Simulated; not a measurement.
# O4F4Sb4, a composed functional: a self-consistent calculation at fixed positions

Program: an electronic-structure code (development build), plane waves with its own PAW datasets. The cell is a known structure type with other elements put in, at an estimated volume, with no exact symmetry. It was generated, and needn't be a real material.

## Input

Lengths are in Å, energies in eV and positions fractional. Keys for the starting density, mixing and convergence are left out.

```yaml
crystal:
  lattice:
    - [8.91563377, -0.03441091, -0.04672469]
    - [-0.01589672, 4.04178769, 0.01660995]
    - [-0.02887328, 0.02221782, 5.38668009]
  atoms:
    - { symbol: O, position: [0.055128, 0.751235, 0.089314] }
    - { symbol: O, position: [0.437507, 0.264982, 0.593783] }
    - { symbol: O, position: [0.559837, 0.743513, 0.402743] }
    - { symbol: O, position: [0.939664, 0.218386, 0.930117] }
    - { symbol: F, position: [0.255789, 0.224185, 0.037884] }
    - { symbol: F, position: [0.253863, 0.764233, 0.563729] }
    - { symbol: F, position: [0.753395, 0.253428, 0.457098] }
    - { symbol: F, position: [0.715351, 0.759857, 0.944498] }
    - { symbol: Sb, position: [0.056838, 0.247729, 0.2004] }
    - { symbol: Sb, position: [0.433783, 0.74991, 0.710231] }
    - { symbol: Sb, position: [0.57537, 0.229796, 0.290069] }
    - { symbol: Sb, position: [0.933634, 0.716049, 0.796014] }
kpoints:
  mp_grid: { grid: [2, 5, 4], shift: [0.0, 0.0, 0.0] }
magnetization:
  spin_polarized: false
scf:
  occupations: { method: fermi_dirac }
  lower_state_search: "off"
hamiltonian:
  pseudopotentials: { kind: paw }
  xc: { exchange: { b88: 0.34, pbe: 0.66 }, correlation: lyp }
basis:
  ecutwfc: 420
```

## Result

- Free energy: -31461.9929 eV per cell, -2621.8327 eV per atom (its zero depends on the PAW datasets)
- Energy extrapolated to zero smearing: -31461.9929 eV per cell
- Valence electrons: 112
- k-points at the start of the run: 22
- Spin: not polarised

Electrons near each atom are the smooth valence density's integral over a sphere (radii in Å: O 0.95, F 0.96, Sb 1.40). The spheres may overlap, only waves up to 11 Å⁻¹ are summed, and the values aren't ionic charges.

| Atom | Electrons |
|---|---|
| O 1 | 5.85 |
| O 2 | 5.78 |
| O 3 | 5.81 |
| O 4 | 5.92 |
| F 5 | 6.71 |
| F 6 | 6.83 |
| F 7 | 6.80 |
| F 8 | 6.67 |
| Sb 9 | 13.73 |
| Sb 10 | 13.72 |
| Sb 11 | 13.56 |
| Sb 12 | 13.28 |

Long-wave Fourier components of the smooth valence density, as its integral over the cell times exp(-iG·r), in electrons:

| h k l | d, Å | Re | Im |
|---|---|---|---|
| 1 0 0 | 8.915 | -1.19 | 1.37 |
| 0 0 1 | 5.386 | 1.90 | 0.88 |
| 1 0 -1 | 4.632 | 24.3 | 1.16 |
| 1 0 1 | 4.589 | 28.7 | -1.78 |
| 2 0 0 | 4.457 | 21.2 | -1.13 |
| 0 1 0 | 4.042 | 1.40 | -0.02 |
| 1 -1 0 | 3.692 | -2.56 | 0.90 |
| 1 1 0 | 3.670 | -0.45 | -3.19 |
| 2 0 -1 | 3.452 | 35.5 | -0.18 |
| 2 0 1 | 3.416 | -31.3 | -3.54 |
| 0 1 1 | 3.245 | -31.3 | -2.99 |
| 0 1 -1 | 3.220 | 34.1 | 2.50 |
| 1 -1 -1 | 3.062 | 17.7 | 0.46 |
| 1 1 1 | 3.038 | -18.2 | -2.36 |

This state isn't known to be the ground state.
